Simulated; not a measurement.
# Br8Ta2, B3LYP: a self-consistent calculation at fixed positions

Program: an electronic-structure code (development build), plane waves with its own PAW datasets. The cell is a known structure type with other elements put in, at an estimated volume. It was generated, and needn't be a real material.

## Input

Lengths are in Å, energies in eV and positions fractional. Keys for the starting density, mixing and convergence are left out.

```yaml
crystal:
  lattice:
    - [0.0, 7.174953, 0.0]
    - [6.300191, -3.587476, 0.0]
    - [-0.581441, 3.587476, -6.457055]
  atoms:
    - { symbol: Br, position: [0.1871, 0.2105, 0.8363] }
    - { symbol: Br, position: [0.8129, 0.7895, 0.1637] }
    - { symbol: Br, position: [0.2871, 0.7597, 0.1855] }
    - { symbol: Br, position: [0.7129, 0.2403, 0.8145] }
    - { symbol: Br, position: [0.2792, 0.7443, 0.6983] }
    - { symbol: Br, position: [0.2332, 0.2557, 0.3017] }
    - { symbol: Br, position: [0.7208, 0.2557, 0.3017] }
    - { symbol: Br, position: [0.7668, 0.7443, 0.6983] }
    - { symbol: Ta, position: [0.27974, 0.0, 0.0] }
    - { symbol: Ta, position: [0.72026, 0.0, 0.0] }
kpoints:
  mp_grid: { grid: [2, 2, 2], shift: [0, 0, 0] }
magnetization:
  spin_polarized: false
scf:
  occupations: { method: fermi_dirac, width: 0.0742 }
hamiltonian:
  pseudopotentials: { kind: paw }
  xc: b3lyp
basis:
  ecutwfc: 420
```

## Result

The hybrid ran on the mesh above. Its free energy and density were then corrected to a 3×3×3 mesh, by adding the change that a BLYP run showed between the two meshes.

- Free energy: -42250.5920 eV per cell, -4225.0592 eV per atom (its zero depends on the PAW datasets)
- Valence electrons: 82
- k-points at the start of the run: 6
- Spin: not polarised

Electrons near each atom are the smooth valence density's integral over a sphere (radii in Å: Br 1.40, Ta 1.40). The spheres may overlap, only waves up to 11 Å⁻¹ are summed, and the values aren't ionic charges.

| Atom | Electrons |
|---|---|
| Br 1 | 6.16 |
| Br 2 | 6.16 |
| Br 3 | 6.19 |
| Br 4 | 6.19 |
| Br 5 | 6.17 |
| Br 6 | 6.17 |
| Br 7 | 6.17 |
| Br 8 | 6.17 |
| Ta 9 | 11.12 |
| Ta 10 | 11.12 |

Long-wave Fourier components of the smooth valence density, as its integral over the cell times exp(-iG·r), in electrons:

| h k l | d, Å | Re | Im |
|---|---|---|---|
| 0 0 1 | 6.457 | 24.7 | 0.00 |
| 0 1 0 | 6.275 | 24.1 | 0.00 |
| 1 0 0 | 5.711 | -3.01 | 0.00 |
| 1 -1 1 | 5.711 | -3.01 | 0.00 |
| 1 0 1 | 5.515 | -3.49 | 0.00 |
| 1 -1 0 | 5.515 | -3.49 | 0.00 |
| 0 1 -1 | 4.716 | 22.0 | 0.00 |
| 0 1 1 | 4.311 | 17.5 | 0.00 |
| 1 0 -1 | 3.617 | -1.14 | 0.00 |
| 1 -1 2 | 3.617 | -1.14 | 0.00 |
| 2 -1 1 | 3.587 | -14.1 | 0.00 |
| 1 1 0 | 3.552 | -1.85 | 0.00 |
| 1 -2 1 | 3.552 | -1.85 | 0.00 |
| 1 -1 -1 | 3.470 | -1.69 | 0.00 |

This state isn't known to be the ground state.
